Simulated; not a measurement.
# Ni2Ti2, r2SCAN: a self-consistent calculation at fixed positions

Program: an electronic-structure code (development build), plane waves with its own PAW datasets. The cell matches entry 2107170 of the Crystallography Open Database, at 1.048 times its volume per atom.

## Input

Lengths are in Å, energies in eV and positions fractional. Keys for the starting density, mixing and convergence are left out.

```yaml
crystal:
  lattice:
    - [2.930885, 0.0, 0.0]
    - [-0.555964, 4.662484, 0.0]
    - [0.0, 0.0, 4.185527]
  atoms:
    - { symbol: Ni, position: [0.9475, 0.807, 0.25] }
    - { symbol: Ni, position: [0.0525, 0.193, 0.75] }
    - { symbol: Ti, position: [0.5274, 0.279, 0.25] }
    - { symbol: Ti, position: [0.4726, 0.721, 0.75] }
kpoints:
  mp_grid: { grid: [6, 4, 4], shift: [0.5, 0.5, 0.5] }
magnetization:
  spin_polarized: false
scf:
  occupations: { method: fermi_dirac }
  lower_state_search: "off"
hamiltonian:
  pseudopotentials: { kind: paw }
  xc: r2scan
basis:
  ecutwfc: 500
```

## Result

- Free energy: -16700.6942 eV per cell, -4175.1735 eV per atom (its zero depends on the PAW datasets)
- Energy extrapolated to zero smearing: -16700.6283 eV per cell
- Valence electrons: 60
- k-points at the start of the run: 24
- Spin: not polarised

Electrons near each atom are the smooth valence density's integral over a sphere (radii in Å: Ni 1.38, Ti 1.40). The spheres may overlap, only waves up to 11 Å⁻¹ are summed, and the values aren't ionic charges.

| Atom | Electrons |
|---|---|
| Ni 1 | 17.80 |
| Ni 2 | 17.80 |
| Ti 3 | 10.97 |
| Ti 4 | 10.97 |

Long-wave Fourier components of the smooth valence density, as its integral over the cell times exp(-iG·r), in electrons:

| h k l | d, Å | Re | Im |
|---|---|---|---|
| 0 1 0 | 4.662 | 7.73 | 0.00 |
| 0 1 1 | 3.115 | 11.3 | 0.00 |
| 0 1 -1 | 3.115 | -11.3 | 0.00 |
| 1 0 0 | 2.910 | 11.5 | 0.00 |
| 1 -1 0 | 2.612 | 16.2 | 0.00 |
| 1 0 1 | 2.389 | 9.79 | 0.00 |
| 1 0 -1 | 2.389 | -9.79 | 0.00 |
| 1 1 0 | 2.347 | 4.56 | 0.00 |
| 0 2 0 | 2.331 | -28.4 | 0.00 |
| 1 -1 1 | 2.216 | -28.3 | 0.00 |
| 1 -1 -1 | 2.216 | 28.3 | 0.00 |
| 0 0 2 | 2.093 | -31.7 | 0.00 |
| 1 1 1 | 2.047 | 30.5 | 0.00 |
| 1 1 -1 | 2.047 | -30.5 | 0.00 |

This state isn't known to be the ground state.
